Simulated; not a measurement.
# S8Au2K2Nd4, r2SCAN: a self-consistent calculation at fixed positions

Program: an electronic-structure code (development build), plane waves with its own PAW datasets. The cell is a known structure type with other elements put in, then strained and with its atoms displaced. It was generated, and needn't be a real material.

## Input

Lengths are in Å, energies in eV and positions fractional. Keys for the starting density, mixing and convergence are left out.

```yaml
crystal:
  lattice:
    - [3.995051, -0.005647, -0.011156]
    - [2.007089, -6.757442, -0.003513]
    - [0.038289, 0.004186, -13.700324]
  atoms:
    - { symbol: S, position: [0.444094, 0.125407, 0.746008] }
    - { symbol: S, position: [0.581799, 0.858323, 0.254248] }
    - { symbol: S, position: [0.99726, 0.035947, 0.994422] }
    - { symbol: S, position: [0.996793, 0.003318, 0.494865] }
    - { symbol: S, position: [0.223192, 0.475846, 0.368745] }
    - { symbol: S, position: [0.755289, 0.530353, 0.897892] }
    - { symbol: S, position: [0.73971, 0.52139, 0.60496] }
    - { symbol: S, position: [0.271814, 0.469983, 0.110928] }
    - { symbol: Au, position: [0.826152, 0.344777, 0.739903] }
    - { symbol: Au, position: [0.113102, 0.677346, 0.248727] }
    - { symbol: K, position: [0.091114, 0.779573, 0.75407] }
    - { symbol: K, position: [0.861302, 0.21415, 0.24022] }
    - { symbol: Nd, position: [0.36439, 0.286556, 0.935042] }
    - { symbol: Nd, position: [0.661231, 0.721629, 0.431853] }
    - { symbol: Nd, position: [0.612497, 0.741266, 0.064927] }
    - { symbol: Nd, position: [0.337021, 0.262107, 0.558221] }
kpoints:
  mp_grid: { grid: [5, 3, 2], shift: [0.0, 0.5, 0.5] }
magnetization:
  spin_polarized: false
scf:
  occupations: { method: fermi_dirac }
  lower_state_search: standard
hamiltonian:
  pseudopotentials: { kind: paw }
  xc: r2scan
basis:
  ecutwfc: 500
```

## Result

- Free energy: -66053.7895 eV per cell, -4128.3618 eV per atom (its zero depends on the PAW datasets)
- Energy extrapolated to zero smearing: -66053.0959 eV per cell
- Valence electrons: 160
- k-points at the start of the run: 15
- Spin: not polarised

Electrons near each atom are the smooth valence density's integral over a sphere (radii in Å: S 1.32, Au 1.40, K 1.40, Nd 1.40). The spheres may overlap, only waves up to 11 Å⁻¹ are summed, and the values aren't ionic charges.

| Atom | Electrons |
|---|---|
| S 1 | 5.48 |
| S 2 | 5.81 |
| S 3 | 5.40 |
| S 4 | 5.41 |
| S 5 | 5.78 |
| S 6 | 5.56 |
| S 7 | 5.70 |
| S 8 | 5.56 |
| Au 9 | 18.17 |
| Au 10 | 18.53 |
| K 11 | 7.85 |
| K 12 | 7.86 |
| Nd 13 | 11.63 |
| Nd 14 | 11.63 |
| Nd 15 | 11.56 |
| Nd 16 | 11.57 |

Long-wave Fourier components of the smooth valence density, as its integral over the cell times exp(-iG·r), in electrons:

| h k l | d, Å | Re | Im |
|---|---|---|---|
| 0 0 1 | 13.700 | -0.11 | -1.72 |
| 0 0 2 | 6.850 | -13.8 | -1.22 |
| 0 1 0 | 6.755 | -23.4 | 0.32 |
| 0 1 -1 | 6.060 | -37.0 | 1.67 |
| 0 1 1 | 6.057 | 36.3 | -0.98 |
| 0 1 -2 | 4.811 | 12.0 | -2.77 |
| 0 1 2 | 4.808 | 6.09 | -3.58 |
| 0 0 3 | 4.567 | 2.39 | 1.08 |
| 1 1 0 | 3.834 | -5.23 | 1.55 |
| 1 0 0 | 3.828 | 6.09 | 4.53 |
| 0 1 -3 | 3.784 | -14.2 | -0.90 |
| 0 1 3 | 3.782 | 8.72 | -1.48 |
| 1 1 1 | 3.697 | 18.3 | 3.69 |
| 1 0 1 | 3.692 | -12.5 | -4.22 |

This state isn't known to be the ground state.
